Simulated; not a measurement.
# K4Ho2Pb2F12, PBE: a self-consistent calculation at fixed positions

Program: an electronic-structure code (development build), plane waves with its own PAW datasets. The cell is a slab in vacuum. It was generated, and needn't be a real material.

## Input

Lengths are in Å, energies in eV and positions fractional. Keys for the starting density, mixing and convergence are left out.

```yaml
crystal:
  lattice:
    - [5.811143, 0.0, 0.0]
    - [2.903719, -5.031305, 0.0]
    - [0.0, 0.0, 21.507866]
  atoms:
    - { symbol: K, position: [0.29865, 0.30176, 0.027879] }
    - { symbol: K, position: [0.631672, 0.623406, 0.248866] }
    - { symbol: K, position: [0.964175, 0.963244, 0.139811] }
    - { symbol: K, position: [0.286817, 0.300054, 0.359334] }
    - { symbol: Ho, position: [0.631397, 0.625817, 0.084625] }
    - { symbol: Ho, position: [0.970048, 0.953018, 0.306011] }
    - { symbol: Pb, position: [0.292341, 0.29111, 0.194165] }
    - { symbol: Pb, position: [0.636965, 0.63585, 0.414714] }
    - { symbol: F, position: [0.271771, 0.808919, 0.025981] }
    - { symbol: F, position: [0.604015, 0.129568, 0.245187] }
    - { symbol: F, position: [0.803631, 0.275684, 0.021531] }
    - { symbol: F, position: [0.148135, 0.600502, 0.247078] }
    - { symbol: F, position: [0.991775, 0.445616, 0.144924] }
    - { symbol: F, position: [0.322303, 0.787997, 0.364767] }
    - { symbol: F, position: [0.453527, 0.978596, 0.145662] }
    - { symbol: F, position: [0.788655, 0.311769, 0.36374] }
    - { symbol: F, position: [0.440372, 0.459376, 0.146611] }
    - { symbol: F, position: [0.790026, 0.785864, 0.364838] }
    - { symbol: F, position: [0.807452, 0.810783, 0.02653] }
    - { symbol: F, position: [0.148134, 0.127536, 0.246784] }
kpoints:
  mp_grid: { grid: [4, 4, 1], shift: [0.0, 0.0, 0.0] }
magnetization:
  spin_polarized: false
scf:
  occupations: { method: fermi_dirac }
  lower_state_search: "off"
hamiltonian:
  pseudopotentials: { kind: paw }
  xc: pbe
basis:
  ecutwfc: 420
```

## Result

- Free energy: -62303.3031 eV per cell, -3115.1652 eV per atom (its zero depends on the PAW datasets)
- Energy extrapolated to zero smearing: -62302.5361 eV per cell
- Valence electrons: 190
- k-points at the start of the run: 10
- Spin: not polarised

Electrons near each atom are the smooth valence density's integral over a sphere (radii in Å: K 1.40, Ho 1.40, Pb 1.40, F 0.96). The spheres may overlap, only waves up to 11 Å⁻¹ are summed, and the values aren't ionic charges.

| Atom | Electrons |
|---|---|
| K 1 | 7.81 |
| K 2 | 7.88 |
| K 3 | 7.86 |
| K 4 | 7.87 |
| Ho 5 | 19.22 |
| Ho 6 | 19.43 |
| Pb 7 | 13.80 |
| Pb 8 | 12.77 |
| F 9 | 6.67 |
| F 10 | 6.85 |
| F 11 | 6.67 |
| F 12 | 6.85 |
| F 13 | 6.89 |
| F 14 | 6.84 |
| F 15 | 6.87 |
| F 16 | 6.82 |
| F 17 | 6.86 |
| F 18 | 6.88 |
| F 19 | 6.67 |
| F 20 | 6.86 |

Long-wave Fourier components of the smooth valence density, as its integral over the cell times exp(-iG·r), in electrons:

| h k l | d, Å | Re | Im |
|---|---|---|---|
| 0 0 1 | 21.508 | 32.7 | -130 |
| 0 0 2 | 10.754 | -21.6 | -11.2 |
| 0 0 3 | 7.169 | 27.8 | -27.2 |
| 0 0 4 | 5.377 | -11.1 | -22.1 |
| 1 0 0 | 5.033 | -5.20 | 9.43 |
| 1 1 0 | 5.032 | 1.22 | -12.4 |
| 0 1 0 | 5.031 | -5.70 | 12.3 |
| 1 0 1 | 4.901 | -7.57 | -4.42 |
| 1 0 -1 | 4.901 | -7.99 | -1.13 |
| 1 1 1 | 4.899 | -6.97 | -3.40 |
| 1 1 -1 | 4.899 | -4.82 | -1.47 |
| 0 1 1 | 4.899 | -4.31 | -4.97 |
| 0 1 -1 | 4.899 | -11.1 | -1.77 |
| 1 0 2 | 4.559 | -22.8 | 31.2 |

This state isn't known to be the ground state.
